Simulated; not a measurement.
# Re3Tb, PBE: a self-consistent calculation at fixed positions

Program: an electronic-structure code (development build), plane waves with its own PAW datasets. The cell is a known structure type with other elements put in, then strained and with its atoms displaced. It was generated, and needn't be a real material.

## Input

Lengths are in Å, energies in eV and positions fractional. Keys for the starting density, mixing and convergence are left out.

```yaml
crystal:
  lattice:
    - [4.041203, 0.037309, 0.040703]
    - [0.037309, 4.192381, -0.008217]
    - [0.040703, -0.008217, 4.150661]
  atoms:
    - { symbol: Re, position: [0.000399, 0.505487, 0.493236] }
    - { symbol: Re, position: [0.508685, 0.975778, 0.510407] }
    - { symbol: Re, position: [0.484136, 0.506432, 0.981256] }
    - { symbol: Tb, position: [0.010695, 0.000569, 0.985984] }
kpoints:
  mp_grid: { grid: [5, 4, 4], shift: [0.0, 0.5, 0.0] }
magnetization:
  spin_polarized: false
scf:
  occupations: { method: fermi_dirac }
  lower_state_search: "off"
hamiltonian:
  pseudopotentials: { kind: paw }
  xc: pbe
basis:
  ecutwfc: 420
```

## Result

- Free energy: -42540.6503 eV per cell, -10635.1626 eV per atom (its zero depends on the PAW datasets)
- Energy extrapolated to zero smearing: -42540.3359 eV per cell
- Valence electrons: 64
- k-points at the start of the run: 40
- Spin: not polarised

Electrons near each atom are the smooth valence density's integral over a sphere (radii in Å: Re 1.40, Tb 1.40). The spheres may overlap, only waves up to 11 Å⁻¹ are summed, and the values aren't ionic charges.

| Atom | Electrons |
|---|---|
| Re 1 | 13.58 |
| Re 2 | 13.61 |
| Re 3 | 13.60 |
| Tb 4 | 17.37 |

Long-wave Fourier components of the smooth valence density, as its integral over the cell times exp(-iG·r), in electrons:

| h k l | d, Å | Re | Im |
|---|---|---|---|
| 0 1 0 | 4.192 | 3.49 | 2.43 |
| 0 0 1 | 4.150 | 3.50 | 2.80 |
| 1 0 0 | 4.040 | 3.62 | -1.47 |
| 0 1 -1 | 2.955 | 3.65 | -2.17 |
| 0 1 1 | 2.943 | 3.43 | -0.31 |
| 1 1 0 | 2.936 | 3.43 | -0.83 |
| 1 0 1 | 2.924 | 3.57 | -2.80 |
| 1 -1 0 | 2.883 | 3.49 | 1.78 |
| 1 0 -1 | 2.866 | 3.29 | -1.16 |
| 1 1 1 | 2.410 | 28.0 | 1.48 |
| 1 -1 1 | 2.387 | 27.2 | 0.60 |
| 1 1 -1 | 2.384 | 27.4 | -1.33 |
| 1 -1 -1 | 2.349 | 26.8 | -2.14 |
| 0 2 0 | 2.096 | 22.5 | 0.72 |

This state isn't known to be the ground state.
